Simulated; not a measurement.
# Tl2HgGeSe4, r2SCAN: a self-consistent calculation at fixed positions

Program: an electronic-structure code (development build), plane waves with its own PAW datasets. The cell is a known structure type with other elements put in, then strained and with its atoms displaced. It was generated, and needn't be a real material.

## Input

Lengths are in Å, energies in eV and positions fractional. Keys for the starting density, mixing and convergence are left out.

```yaml
crystal:
  lattice:
    - [-4.03807, 4.159396, 3.535447]
    - [4.101427, -3.989551, 3.409545]
    - [4.090827, 4.042308, -3.334636]
  atoms:
    - { symbol: Tl, position: [0.503402, 0.035618, 0.501206] }
    - { symbol: Tl, position: [0.028341, 0.525586, 0.52476] }
    - { symbol: Hg, position: [0.497488, 0.502597, 0.001455] }
    - { symbol: Ge, position: [0.037241, 0.025325, 0.031698] }
    - { symbol: Se, position: [0.360485, 0.377872, 0.358634] }
    - { symbol: Se, position: [0.60286, 0.932869, 0.966865] }
    - { symbol: Se, position: [0.07198, 0.064968, 0.661422] }
    - { symbol: Se, position: [0.941327, 0.572283, 0.997521] }
kpoints:
  mp_grid: { grid: [4, 4, 3], shift: [0.0, 0.0, 0.5] }
magnetization:
  spin_polarized: false
scf:
  occupations: { method: fermi_dirac, width: 0.1215 }
  lower_state_search: "off"
hamiltonian:
  pseudopotentials: { kind: paw }
  xc: r2scan
basis:
  ecutwfc: 500
```

## Result

- Free energy: -62962.7414 eV per cell, -7870.3427 eV per atom (its zero depends on the PAW datasets)
- Energy extrapolated to zero smearing: -62962.7353 eV per cell
- Valence electrons: 124
- k-points at the start of the run: 26
- Spin: not polarised

Electrons near each atom are the smooth valence density's integral over a sphere (radii in Å: Tl 1.40, Hg 1.40, Ge 1.40, Se 1.40). The spheres may overlap, only waves up to 11 Å⁻¹ are summed, and the values aren't ionic charges.

| Atom | Electrons |
|---|---|
| Tl 1 | 11.15 |
| Tl 2 | 11.15 |
| Hg 3 | 18.47 |
| Ge 4 | 12.76 |
| Se 5 | 15.00 |
| Se 6 | 14.90 |
| Se 7 | 14.90 |
| Se 8 | 14.85 |

Long-wave Fourier components of the smooth valence density, as its integral over the cell times exp(-iG·r), in electrons:

| h k l | d, Å | Re | Im |
|---|---|---|---|
| 0 0 1 | 5.829 | 19.9 | 3.37 |
| 1 -1 0 | 5.758 | 20.3 | 0.66 |
| 1 0 0 | 5.427 | 0.12 | -8.05 |
| 0 1 0 | 5.341 | -2.23 | -5.64 |
| 1 0 -1 | 5.248 | 1.16 | 6.98 |
| 0 1 -1 | 5.172 | -1.11 | 2.38 |
| 1 -1 1 | 4.097 | 13.4 | -1.79 |
| 1 -1 -1 | 4.095 | 14.9 | 6.45 |
| 1 1 -1 | 3.469 | -3.55 | -8.93 |
| 1 0 1 | 3.325 | -7.19 | 30.1 |
| 0 1 1 | 3.304 | -8.07 | 30.9 |
| 2 -1 0 | 3.276 | -5.97 | -38.0 |
| 2 -1 -1 | 3.235 | -10.1 | -29.3 |
| 1 -2 0 | 3.219 | 1.27 | 31.5 |

This state isn't known to be the ground state.
